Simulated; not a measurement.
# CoO3Ca2, PBE: a self-consistent calculation at fixed positions

Program: an electronic-structure code (development build), plane waves with its own PAW datasets. The cell is strained, with displaced atoms. It was generated, and needn't be a real material.

## Input

Lengths are in Å, energies in eV and positions fractional. Keys for the starting density, mixing and convergence are left out.

```yaml
crystal:
  lattice:
    - [2.206738, 2.228115, 0.029497]
    - [2.28332, -2.309329, -0.035074]
    - [1.438542, -0.177859, -10.491802]
  atoms:
    - { symbol: Co, position: [0.66935, 0.695646, 0.505892] }
    - { symbol: O, position: [0.185964, 0.198864, 0.500828] }
    - { symbol: O, position: [0.813676, 0.835136, 0.314717] }
    - { symbol: Ca, position: [0.297735, 0.316266, 0.281666] }
    - { symbol: Ca, position: [0.178595, 0.196675, 0.712256] }
    - { symbol: O, position: [0.686471, 0.723393, 0.666437] }
kpoints:
  mp_grid: { grid: [6, 6, 2], shift: [0.0, 0.5, 0.0] }
magnetization:
  spin_polarized: false
scf:
  occupations: { method: gaussian, width: 0.0465 }
  lower_state_search: "off"
hamiltonian:
  pseudopotentials: { kind: paw }
  xc: pbe
basis:
  ecutwfc: 420
```

## Result

- Free energy: -10464.9883 eV per cell, -1744.1647 eV per atom (its zero depends on the PAW datasets)
- Energy extrapolated to zero smearing: -10464.9842 eV per cell
- Valence electrons: 55
- k-points at the start of the run: 36
- Spin: not polarised

Electrons near each atom are the smooth valence density's integral over a sphere (radii in Å: Co 1.39, O 0.95, Ca 1.40). The spheres may overlap, only waves up to 11 Å⁻¹ are summed, and the values aren't ionic charges.

| Atom | Electrons |
|---|---|
| Co 1 | 17.11 |
| O 2 | 5.57 |
| O 3 | 5.70 |
| Ca 4 | 8.80 |
| Ca 5 | 8.79 |
| O 6 | 5.80 |

Long-wave Fourier components of the smooth valence density, as its integral over the cell times exp(-iG·r), in electrons:

| h k l | d, Å | Re | Im |
|---|---|---|---|
| 0 0 1 | 10.487 | -31.8 | 0.22 |
| 0 0 2 | 5.243 | -0.37 | -2.47 |
| 0 0 3 | 3.496 | -0.52 | 3.81 |
| 0 1 0 | 3.224 | -1.69 | 5.42 |
| 0 1 1 | 3.191 | 1.74 | -8.04 |
| 1 0 0 | 3.127 | -3.59 | 4.66 |
| 1 0 1 | 3.061 | 3.80 | -7.63 |
| 0 1 -1 | 2.984 | 2.82 | -9.99 |
| 1 0 -1 | 2.936 | 4.69 | -8.73 |
| 0 1 2 | 2.906 | -2.06 | 12.7 |
| 1 0 2 | 2.780 | -3.98 | 12.2 |
| 0 0 4 | 2.622 | 19.9 | -1.83 |
| 0 1 -2 | 2.611 | -4.65 | 10.2 |
| 1 0 -2 | 2.600 | -5.96 | 8.94 |

This state isn't known to be the ground state.
